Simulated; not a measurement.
# LaSi2Co2, r2SCAN: a self-consistent calculation at fixed positions

Program: an electronic-structure code (development build), plane waves with its own PAW datasets. The cell is disordered. It was generated, and needn't be a real material.

## Input

Lengths are in Å, energies in eV and positions fractional. Keys for the starting density, mixing and convergence are left out.

```yaml
crystal:
  lattice:
    - [4.597376, -0.344254, 0.917215]
    - [-0.204057, 3.935909, 3.155402]
    - [-0.334083, -1.054742, 4.022377]
  atoms:
    - { symbol: La, position: [0.29152, 0.1207, 0.687412] }
    - { symbol: Si, position: [0.989233, 0.633086, 0.383863] }
    - { symbol: Si, position: [0.632037, 0.488758, 0.882048] }
    - { symbol: Co, position: [0.495136, 0.727508, 0.327355] }
    - { symbol: Co, position: [0.841549, 0.098246, 0.28437] }
kpoints:
  mp_grid: { grid: [4, 4, 5], shift: [0.0, 0.0, 0.0] }
magnetization:
  spin_polarized: false
scf:
  occupations: { method: fermi_dirac, width: 0.0182 }
  lower_state_search: "off"
hamiltonian:
  pseudopotentials: { kind: paw }
  xc: r2scan
basis:
  ecutwfc: 500
```

## Result

- Free energy: -17805.1107 eV per cell, -3561.0221 eV per atom (its zero depends on the PAW datasets)
- Energy extrapolated to zero smearing: -17805.1071 eV per cell
- Valence electrons: 53
- k-points at the start of the run: 42
- Spin: not polarised

Electrons near each atom are the smooth valence density's integral over a sphere (radii in Å: La 1.40, Si 1.40, Co 1.39). The spheres may overlap, only waves up to 11 Å⁻¹ are summed, and the values aren't ionic charges.

| Atom | Electrons |
|---|---|
| La 1 | 8.35 |
| Si 2 | 3.54 |
| Si 3 | 3.50 |
| Co 4 | 16.96 |
| Co 5 | 16.76 |

Long-wave Fourier components of the smooth valence density, as the integral over the cell of the density times exp(-iG·r), in electrons:

| h k l | d, Å | Re | Im |
|---|---|---|---|
| 1 0 0 | 4.660 | -7.82 | 7.22 |
| 0 1 0 | 4.606 | 11.1 | 2.94 |
| 0 0 1 | 3.775 | -11.7 | -20.9 |
| 0 1 1 | 3.773 | 5.42 | -10.5 |
| 1 -1 0 | 3.326 | 3.16 | 20.2 |
| 1 1 0 | 3.228 | 10.7 | -10.4 |
| 1 0 1 | 3.139 | 17.0 | 2.29 |
| 1 1 1 | 3.095 | -4.36 | -11.2 |
| 1 -1 -1 | 2.793 | -25.8 | -8.57 |
| 1 0 -1 | 2.764 | -8.65 | -2.81 |
| 0 1 -1 | 2.467 | -7.42 | 2.48 |
| 0 2 1 | 2.465 | -6.51 | 11.6 |
| 2 0 0 | 2.330 | 4.61 | 11.4 |
| 0 2 0 | 2.303 | -6.24 | -15.6 |

This state isn't known to be the ground state. Spin polarisation was switched off, and a magnetic state may lie much lower.
